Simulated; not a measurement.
# Ca4Si4Zn4, r2SCAN: a self-consistent calculation at fixed positions

Program: an electronic-structure code (development build), plane waves with its own PAW datasets. The cell is a known structure type with other elements put in, at an estimated volume, with no exact symmetry. It was generated, and needn't be a real material.

## Input

Lengths are in Å, energies in eV and positions fractional. Keys for the starting density, mixing and convergence are left out.

```yaml
crystal:
  lattice:
    - [7.56303501, 0.03633428, -0.01029356]
    - [0.02153409, 4.37567406, 0.00612629]
    - [-0.01147077, 0.01151882, 8.33027813]
  atoms:
    - { symbol: Ca, position: [0.012562, 0.235731, 0.683272] }
    - { symbol: Ca, position: [0.48151, 0.766685, 0.175671] }
    - { symbol: Ca, position: [0.519137, 0.234426, 0.829984] }
    - { symbol: Ca, position: [0.989106, 0.750765, 0.318296] }
    - { symbol: Si, position: [0.270144, 0.251629, 0.389336] }
    - { symbol: Si, position: [0.224697, 0.762717, 0.880624] }
    - { symbol: Si, position: [0.764386, 0.245672, 0.119033] }
    - { symbol: Si, position: [0.747681, 0.743732, 0.612111] }
    - { symbol: Zn, position: [0.143811, 0.252383, 0.067232] }
    - { symbol: Zn, position: [0.355056, 0.749584, 0.553957] }
    - { symbol: Zn, position: [0.645531, 0.243556, 0.42929] }
    - { symbol: Zn, position: [0.863393, 0.764213, 0.945947] }
kpoints:
  mp_grid: { grid: [3, 4, 2], shift: [0.0, 0.0, 0.5] }
magnetization:
  spin_polarized: false
scf:
  occupations: { method: fermi_dirac }
  lower_state_search: "off"
hamiltonian:
  pseudopotentials: { kind: paw }
  xc: r2scan
basis:
  ecutwfc: 500
```

## Result

- Free energy: -23149.7746 eV per cell, -1929.1479 eV per atom (its zero depends on the PAW datasets)
- Energy extrapolated to zero smearing: -23149.7407 eV per cell
- Valence electrons: 104
- k-points at the start of the run: 12
- Spin: not polarised

Electrons near each atom are the smooth valence density's integral over a sphere (radii in Å: Ca 1.40, Si 1.40, Zn 1.40). The spheres may overlap, only waves up to 11 Å⁻¹ are summed, and the values aren't ionic charges.

| Atom | Electrons |
|---|---|
| Ca 1 | 8.40 |
| Ca 2 | 8.39 |
| Ca 3 | 8.36 |
| Ca 4 | 8.40 |
| Si 5 | 3.14 |
| Si 6 | 3.12 |
| Si 7 | 3.15 |
| Si 8 | 3.09 |
| Zn 9 | 11.09 |
| Zn 10 | 11.08 |
| Zn 11 | 11.07 |
| Zn 12 | 11.11 |

Long-wave Fourier components of the smooth valence density, as the integral over the cell of the density times exp(-iG·r), in electrons:

| h k l | d, Å | Re | Im |
|---|---|---|---|
| 0 0 1 | 8.330 | 0.84 | -2.05 |
| 1 0 0 | 7.563 | 1.00 | -0.28 |
| 1 0 -1 | 5.607 | 11.4 | -0.40 |
| 1 0 1 | 5.592 | 11.2 | 1.12 |
| 0 1 0 | 4.375 | 3.41 | -0.01 |
| 0 0 2 | 4.165 | 11.9 | 0.63 |
| 0 1 1 | 3.878 | 5.37 | 0.26 |
| 0 1 -1 | 3.869 | -3.46 | -1.09 |
| 1 1 0 | 3.803 | 0.53 | 1.52 |
| 2 0 0 | 3.781 | 10.3 | 0.15 |
| 1 -1 0 | 3.771 | -1.39 | 0.23 |
| 1 0 -2 | 3.653 | 14.4 | 1.18 |
| 1 0 2 | 3.644 | -15.9 | -1.95 |
| 1 1 1 | 3.461 | -20.4 | 1.88 |

This state isn't known to be the ground state.
